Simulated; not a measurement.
# ThS, revPBE: a self-consistent calculation at fixed positions

Program: an electronic-structure code (development build), plane waves with its own PAW datasets. The cell matches entry 9008744 of the Crystallography Open Database, at 1.003 times its volume per atom.

## Input

Lengths are in Å, energies in eV and positions fractional. Keys for the starting density, mixing and convergence are left out.

```yaml
crystal:
  lattice:
    - [0.0, 2.84414959, 2.84414959]
    - [2.84414959, 0.0, 2.84414959]
    - [2.84414959, 2.84414959, 0.0]
  atoms:
    - { symbol: Th, position: [0.0, 0.0, 0.0] }
    - { symbol: S, position: [0.5, 0.5, 0.5] }
kpoints:
  mp_grid: { grid: [6, 6, 6], shift: [0.0, 0.0, 0.0] }
magnetization:
  spin_polarized: false
scf:
  occupations: { method: methfessel_paxton, width: 0.208 }
  lower_state_search: "off"
hamiltonian:
  pseudopotentials: { kind: paw }
  xc: revpbe
basis:
  ecutwfc: 420
```

## Result

- Free energy: -14154.7074 eV per cell, -7077.3537 eV per atom (its zero depends on the PAW datasets)
- Energy extrapolated to zero smearing: -14154.7034 eV per cell
- Valence electrons: 18
- k-points at the start of the run: 16
- Spin: not polarised

Electrons near each atom are the smooth valence density's integral over a sphere (radii in Å: Th 1.40, S 1.32). The spheres may overlap, only waves up to 11 Å⁻¹ are summed, and the values aren't ionic charges.

| Atom | Electrons |
|---|---|
| Th 1 | 8.65 |
| S 2 | 5.61 |

Long-wave Fourier components of the smooth valence density, as its integral over the cell times exp(-iG·r), in electrons:

| h k l | d, Å | Re | Im |
|---|---|---|---|
| 1 1 1 | 3.284 | 1.51 | 0.00 |
| 0 0 1 | 3.284 | 1.51 | 0.00 |
| 0 1 0 | 3.284 | 1.51 | 0.00 |
| 1 0 0 | 3.284 | 1.51 | 0.00 |
| 0 1 1 | 2.844 | 5.77 | 0.00 |
| 1 0 1 | 2.844 | 5.77 | 0.00 |
| 1 1 0 | 2.844 | 5.77 | 0.00 |
| 1 2 1 | 2.011 | 1.93 | 0.00 |
| 2 1 1 | 2.011 | 1.93 | 0.00 |
| 0 1 -1 | 2.011 | 1.93 | 0.00 |
| 1 0 -1 | 2.011 | 1.93 | 0.00 |
| 1 1 2 | 2.011 | 1.93 | 0.00 |
| 1 -1 0 | 2.011 | 1.93 | 0.00 |
| 0 2 1 | 1.715 | 0.06 | 0.00 |

This state isn't known to be the ground state.
